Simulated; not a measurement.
# Be12Te12, r2SCAN: a self-consistent calculation at fixed positions

Program: an electronic-structure code (development build), plane waves with its own PAW datasets. The cell is a slab in vacuum. It was generated, and needn't be a real material.

## Input

Lengths are in Å, energies in eV and positions fractional. Keys for the starting density, mixing and convergence are left out.

```yaml
crystal:
  lattice:
    - [4.016807, 0.0, 0.0]
    - [1.849681, -3.335346, 0.0]
    - [0.0, 0.0, 52.04637439]
  atoms:
    - { symbol: Be, position: [0.141795, 0.1075, 0.16331589] }
    - { symbol: Be, position: [0.475441, 0.376589, 0.22257912] }
    - { symbol: Be, position: [0.757174, 0.715691, 0.28185821] }
    - { symbol: Be, position: [0.135663, 0.034146, 0.34333704] }
    - { symbol: Be, position: [0.494342, 0.316783, 0.40077788] }
    - { symbol: Be, position: [0.852805, 0.608581, 0.46439737] }
    - { symbol: Be, position: [0.177375, 0.898833, 0.52344458] }
    - { symbol: Be, position: [0.559301, 0.179553, 0.57972693] }
    - { symbol: Be, position: [0.841771, 0.496662, 0.64473591] }
    - { symbol: Be, position: [0.206743, 0.837201, 0.70376461] }
    - { symbol: Be, position: [0.576618, 0.119834, 0.7673074] }
    - { symbol: Be, position: [0.858151, 0.414724, 0.82235366] }
    - { symbol: Te, position: [0.486553, 0.48154, 0.17669416] }
    - { symbol: Te, position: [0.854407, 0.703249, 0.23619719] }
    - { symbol: Te, position: [0.147473, 0.050582, 0.29803926] }
    - { symbol: Te, position: [0.517467, 0.358221, 0.35841073] }
    - { symbol: Te, position: [0.806347, 0.698622, 0.41860586] }
    - { symbol: Te, position: [0.201205, 0.935811, 0.47624331] }
    - { symbol: Te, position: [0.511865, 0.207091, 0.53857206] }
    - { symbol: Te, position: [0.825004, 0.565915, 0.5991851] }
    - { symbol: Te, position: [0.180667, 0.893084, 0.65659596] }
    - { symbol: Te, position: [0.550502, 0.142173, 0.71672232] }
    - { symbol: Te, position: [0.829345, 0.447199, 0.77740413] }
    - { symbol: Te, position: [0.228905, 0.715733, 0.83668411] }
kpoints:
  mp_grid: { grid: [5, 5, 1], shift: [0.0, 0.0, 0.0] }
magnetization:
  spin_polarized: false
scf:
  occupations: { method: gaussian, width: 0.1247 }
  lower_state_search: "off"
hamiltonian:
  pseudopotentials: { kind: paw }
  xc: r2scan
efield:
  axis: 3
  dipole_correction: true
  amplitude: -0.066
basis:
  ecutwfc: 500
```

## Result

- Free energy: -85062.8799 eV per cell, -3544.2867 eV per atom (its zero depends on the PAW datasets)
- Energy extrapolated to zero smearing: -85062.8537 eV per cell
- Valence electrons: 216
- k-points at the start of the run: 13
- Spin: not polarised

Electrons near each atom are the smooth valence density's integral over a sphere (radii in Å: Be 1.31, Te 1.40). The spheres may overlap, only waves up to 11 Å⁻¹ are summed, and the values aren't ionic charges.

| Atom | Electrons |
|---|---|
| Be 1 | 1.85 |
| Be 2 | 2.04 |
| Be 3 | 1.97 |
| Be 4 | 2.04 |
| Be 5 | 2.13 |
| Be 6 | 2.12 |
| Be 7 | 1.97 |
| Be 8 | 2.19 |
| Be 9 | 2.21 |
| Be 10 | 2.05 |
| Be 11 | 2.25 |
| Be 12 | 2.07 |
| Te 13 | 14.35 |
| Te 14 | 14.37 |
| Te 15 | 14.36 |
| Te 16 | 14.41 |
| Te 17 | 14.35 |
| Te 18 | 14.38 |
| Te 19 | 14.44 |
| Te 20 | 14.34 |
| Te 21 | 14.41 |
| Te 22 | 14.34 |
| Te 23 | 14.48 |
| Te 24 | 14.24 |

Long-wave Fourier components of the smooth valence density, as its integral over the cell times exp(-iG·r), in electrons:

| h k l | d, Å | Re | Im |
|---|---|---|---|
| 0 0 1 | 52.046 | -73.8 | 3.03 |
| 0 0 2 | 26.023 | -47.2 | 2.95 |
| 0 0 3 | 17.349 | -15.7 | 1.04 |
| 0 0 4 | 13.012 | 7.61 | -0.32 |
| 0 0 5 | 10.409 | 21.4 | -4.58 |
| 0 0 6 | 8.674 | 15.1 | -1.78 |
| 0 0 7 | 7.435 | 1.33 | -1.31 |
| 0 0 8 | 6.506 | -11.6 | 3.47 |
| 0 0 9 | 5.783 | -12.1 | 4.48 |
| 0 0 10 | 5.205 | -8.82 | 1.77 |
| 0 0 11 | 4.731 | 6.23 | -0.67 |
| 0 0 12 | 4.337 | 8.10 | -4.99 |
| 0 0 13 | 4.004 | 19.0 | -8.78 |
| 0 0 14 | 3.718 | 4.96 | -3.72 |

This state isn't known to be the ground state.
